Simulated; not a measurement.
# Cl6Ga2, PBE0: a self-consistent calculation at fixed positions

Program: an electronic-structure code (development build), plane waves with its own PAW datasets. The cell is a crystal's, with a point defect. It was generated, and needn't be a real material.

## Input

Lengths are in Å, energies in eV and positions fractional. Keys for the starting density, mixing and convergence are left out.

```yaml
crystal:
  lattice:
    - [-0.022583, 6.749335, 0.065626]
    - [5.560547, -3.394348, -0.087907]
    - [-1.687198, 3.325981, -5.508537]
  atoms:
    - { symbol: Cl, position: [0.734617, 0.998427, 0.004765] }
    - { symbol: Cl, position: [0.261567, 0.999315, 0.999352] }
    - { symbol: Cl, position: [0.306292, 0.176911, 0.559457] }
    - { symbol: Cl, position: [0.697947, 0.82891, 0.441403] }
    - { symbol: Cl, position: [0.178134, 0.542911, 0.191214] }
    - { symbol: Ga, position: [0.813601, 0.453058, 0.813942] }
    - { symbol: Ga, position: [0.328691, 0.911641, 0.231607] }
    - { symbol: Cl, position: [0.659015, 0.079952, 0.771328] }
kpoints:
  mp_grid: { grid: [2, 2, 2], shift: [0, 0, 0] }
magnetization:
  spin_polarized: false
scf:
  occupations: { method: methfessel_paxton, width: 0.1456 }
hamiltonian:
  pseudopotentials: { kind: paw }
  xc: pbe0
total_charge: 1
basis:
  ecutwfc: 420
```

## Result

The hybrid ran on the mesh above. Its free energy and density were then corrected to a 4×4×3 mesh, by adding the change that a PBE run showed between the two meshes.

- Free energy: -14050.4760 eV per cell, -1756.3095 eV per atom (its zero depends on the PAW datasets)
- Valence electrons: 67
- k-points at the start of the run: 8
- Spin: not polarised

Electrons near each atom are the smooth valence density's integral over a sphere (radii in Å: Cl 1.28, Ga 1.40). The spheres may overlap, only waves up to 11 Å⁻¹ are summed, and the values aren't ionic charges.

| Atom | Electrons |
|---|---|
| Cl 1 | 6.24 |
| Cl 2 | 6.33 |
| Cl 3 | 6.30 |
| Cl 4 | 6.13 |
| Cl 5 | 6.34 |
| Ga 6 | 11.82 |
| Ga 7 | 12.87 |
| Cl 8 | 6.63 |

Long-wave Fourier components of the smooth valence density, as its integral over the cell times exp(-iG·r), in electrons:

| h k l | d, Å | Re | Im |
|---|---|---|---|
| 0 0 1 | 5.557 | 9.21 | -0.87 |
| 1 0 0 | 5.427 | -6.13 | -0.40 |
| 1 -1 1 | 5.398 | -7.04 | -0.09 |
| 0 1 0 | 5.327 | 14.5 | 1.42 |
| 1 -1 0 | 4.837 | -18.0 | -7.33 |
| 1 0 1 | 4.743 | -19.6 | 5.60 |
| 0 1 -1 | 4.532 | -13.6 | 9.45 |
| 0 1 1 | 3.399 | 14.0 | -9.54 |
| 2 -1 1 | 3.374 | 26.6 | 1.63 |
| 1 0 -1 | 3.367 | 23.4 | -2.51 |
| 1 -1 2 | 3.321 | 22.8 | 3.91 |
| 1 -2 1 | 3.251 | -11.7 | 10.7 |
| 1 1 0 | 3.234 | -9.37 | -10.8 |
| 1 -1 -1 | 2.937 | -13.9 | -3.78 |

This state isn't known to be the ground state.
